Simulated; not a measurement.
# O10Sr2CsTa3, r2SCAN: a self-consistent calculation at fixed positions

Program: an electronic-structure code (development build), plane waves with its own PAW datasets. The cell is strained, with displaced atoms. It was generated, and needn't be a real material.

## Input

Lengths are in Å, energies in eV and positions fractional. Keys for the starting density, mixing and convergence are left out.

```yaml
crystal:
  lattice:
    - [3.97267975, 0.01639602, -0.10344506]
    - [0.01639602, 3.93032141, 0.04360615]
    - [-0.41218571, 0.17375243, 15.85169521]
  atoms:
    - { symbol: O, position: [0.02250194, 0.52258044, 0.26172668] }
    - { symbol: O, position: [0.51348699, 0.99649724, 0.25833828] }
    - { symbol: O, position: [0.00189989, 0.51784228, 0.74543415] }
    - { symbol: O, position: [0.47702463, 0.99217305, 0.7452481] }
    - { symbol: Sr, position: [0.49063997, 0.51539454, 0.1507758] }
    - { symbol: Sr, position: [0.50351171, 0.49764736, 0.85610172] }
    - { symbol: O, position: [0.00515384, 0.99217442, 0.38952166] }
    - { symbol: O, position: [0.99640658, 0.99508891, 0.60432545] }
    - { symbol: Cs, position: [0.49381031, 0.4858158, 0.4971935] }
    - { symbol: Ta, position: [0.97713778, 0.002218, 0.27640889] }
    - { symbol: Ta, position: [0.99048921, 0.005442, 0.71790662] }
    - { symbol: O, position: [0.99654367, 0.00452596, 0.11933237] }
    - { symbol: O, position: [0.00764233, 0.00363785, 0.87097498] }
    - { symbol: O, position: [0.01256632, 0.48902626, 0.99725738] }
    - { symbol: O, position: [0.50025884, 0.99481854, 0.99581975] }
    - { symbol: Ta, position: [0.97853175, 0.00659755, 0.00120974] }
kpoints:
  mp_grid: { grid: [5, 5, 2], shift: [0.0, 0.5, 0.5] }
magnetization:
  spin_polarized: false
scf:
  occupations: { method: gaussian, width: 0.041 }
  lower_state_search: "off"
hamiltonian:
  pseudopotentials: { kind: paw }
  xc: r2scan
basis:
  ecutwfc: 500
```

## Result

- Free energy: -48338.8870 eV per cell, -3021.1804 eV per atom (its zero depends on the PAW datasets)
- Energy extrapolated to zero smearing: -48338.8870 eV per cell
- Valence electrons: 128
- k-points at the start of the run: 25
- Spin: not polarised

Electrons near each atom are the smooth valence density's integral over a sphere (radii in Å: O 0.95, Sr 1.40, Cs 1.40, Ta 1.40). The spheres may overlap, only waves up to 11 Å⁻¹ are summed, and the values aren't ionic charges.

| Atom | Electrons |
|---|---|
| O 1 | 5.84 |
| O 2 | 5.86 |
| O 3 | 5.82 |
| O 4 | 5.80 |
| Sr 5 | 8.02 |
| Sr 6 | 8.02 |
| O 7 | 5.73 |
| O 8 | 5.73 |
| Cs 9 | 6.68 |
| Ta 10 | 12.17 |
| Ta 11 | 11.84 |
| O 12 | 5.80 |
| O 13 | 5.71 |
| O 14 | 5.85 |
| O 15 | 5.83 |
| Ta 16 | 12.09 |

Long-wave Fourier components of the smooth valence density, as the integral over the cell of the density times exp(-iG·r), in electrons:

| h k l | d, Å | Re | Im |
|---|---|---|---|
| 0 0 1 | 15.833 | 20.9 | -0.14 |
| 0 0 2 | 7.916 | -16.0 | 1.03 |
| 0 0 3 | 5.277 | 11.7 | 1.08 |
| 1 0 0 | 3.969 | 28.8 | 0.70 |
| 0 0 4 | 3.958 | 25.7 | -0.67 |
| 0 1 0 | 3.929 | 29.0 | 1.03 |
| 1 0 -1 | 3.898 | 0.65 | 0.21 |
| 0 1 1 | 3.834 | 2.56 | -0.22 |
| 1 0 1 | 3.803 | 2.45 | 0.73 |
| 0 1 -1 | 3.794 | 1.04 | -0.55 |
| 1 0 -2 | 3.624 | -5.31 | 0.93 |
| 0 1 2 | 3.551 | -4.85 | -3.21 |
| 0 1 -2 | 3.489 | -5.43 | -1.27 |
| 1 0 2 | 3.476 | -4.90 | -0.50 |

This state isn't known to be the ground state.
